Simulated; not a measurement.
# Mo4Se8Ga, r2SCAN: a self-consistent calculation at fixed positions

Program: an electronic-structure code (development build), plane waves with its own PAW datasets. The cell is strained, with displaced atoms. It was generated, and needn't be a real material.

## Input

Lengths are in Å, energies in eV and positions fractional. Keys for the starting density, mixing and convergence are left out.

```yaml
crystal:
  lattice:
    - [-0.001102, 5.047005, 5.154462]
    - [5.144129, -0.025062, 5.178422]
    - [5.135792, 5.062627, -0.016724]
  atoms:
    - { symbol: Mo, position: [0.591698, 0.591207, 0.640468] }
    - { symbol: Mo, position: [0.217578, 0.573046, 0.596754] }
    - { symbol: Mo, position: [0.602126, 0.593283, 0.209516] }
    - { symbol: Mo, position: [0.59456, 0.194101, 0.62481] }
    - { symbol: Se, position: [0.382251, 0.359779, 0.357836] }
    - { symbol: Se, position: [0.900051, 0.378063, 0.34807] }
    - { symbol: Se, position: [0.372188, 0.376751, 0.898317] }
    - { symbol: Se, position: [0.381625, 0.912646, 0.347594] }
    - { symbol: Se, position: [0.860025, 0.854407, 0.856053] }
    - { symbol: Se, position: [0.405749, 0.858392, 0.856703] }
    - { symbol: Se, position: [0.844724, 0.85511, 0.403352] }
    - { symbol: Se, position: [0.851674, 0.409372, 0.85897] }
    - { symbol: Ga, position: [0.994875, 0.020823, 0.995842] }
kpoints:
  mp_grid: { grid: [3, 3, 3], shift: [0.0, 0.0, 0.0] }
magnetization:
  spin_polarized: false
scf:
  occupations: { method: tetrahedron }
  lower_state_search: "off"
hamiltonian:
  pseudopotentials: { kind: paw }
  xc: r2scan
basis:
  ecutwfc: 500
```

## Result

- Free energy: -67492.3708 eV per cell, -5191.7208 eV per atom (its zero depends on the PAW datasets)
- Valence electrons: 197
- k-points at the start of the run: 14
- Spin: not polarised

Electrons near each atom are the smooth valence density's integral over a sphere (radii in Å: Mo 1.40, Se 1.40, Ga 1.40). The spheres may overlap, only waves up to 11 Å⁻¹ are summed, and the values aren't ionic charges.

| Atom | Electrons |
|---|---|
| Mo 1 | 12.93 |
| Mo 2 | 12.74 |
| Mo 3 | 12.86 |
| Mo 4 | 12.77 |
| Se 5 | 15.36 |
| Se 6 | 15.27 |
| Se 7 | 15.57 |
| Se 8 | 15.11 |
| Se 9 | 15.11 |
| Se 10 | 15.17 |
| Se 11 | 15.08 |
| Se 12 | 15.25 |
| Ga 13 | 12.13 |

Long-wave Fourier components of the smooth valence density, as the integral over the cell of the density times exp(-iG·r), in electrons:

| h k l | d, Å | Re | Im |
|---|---|---|---|
| 0 1 0 | 5.942 | -17.8 | 8.11 |
| 0 0 1 | 5.929 | -10.1 | 12.4 |
| 1 0 0 | 5.905 | -20.8 | 14.0 |
| 1 1 1 | 5.903 | -8.85 | -8.37 |
| 1 1 0 | 5.175 | 8.57 | -0.28 |
| 0 1 1 | 5.141 | 9.57 | -2.18 |
| 1 0 1 | 5.067 | 11.7 | -1.55 |
| 1 2 1 | 3.649 | 14.7 | 1.75 |
| 1 0 -1 | 3.644 | 15.6 | 2.22 |
| 0 1 -1 | 3.635 | 14.4 | 1.32 |
| 1 -1 0 | 3.612 | 16.6 | 0.48 |
| 2 1 1 | 3.606 | 13.5 | 0.03 |
| 1 1 2 | 3.605 | 13.7 | 3.63 |
| 1 2 0 | 3.121 | 10.4 | 2.84 |

This state isn't known to be the ground state.
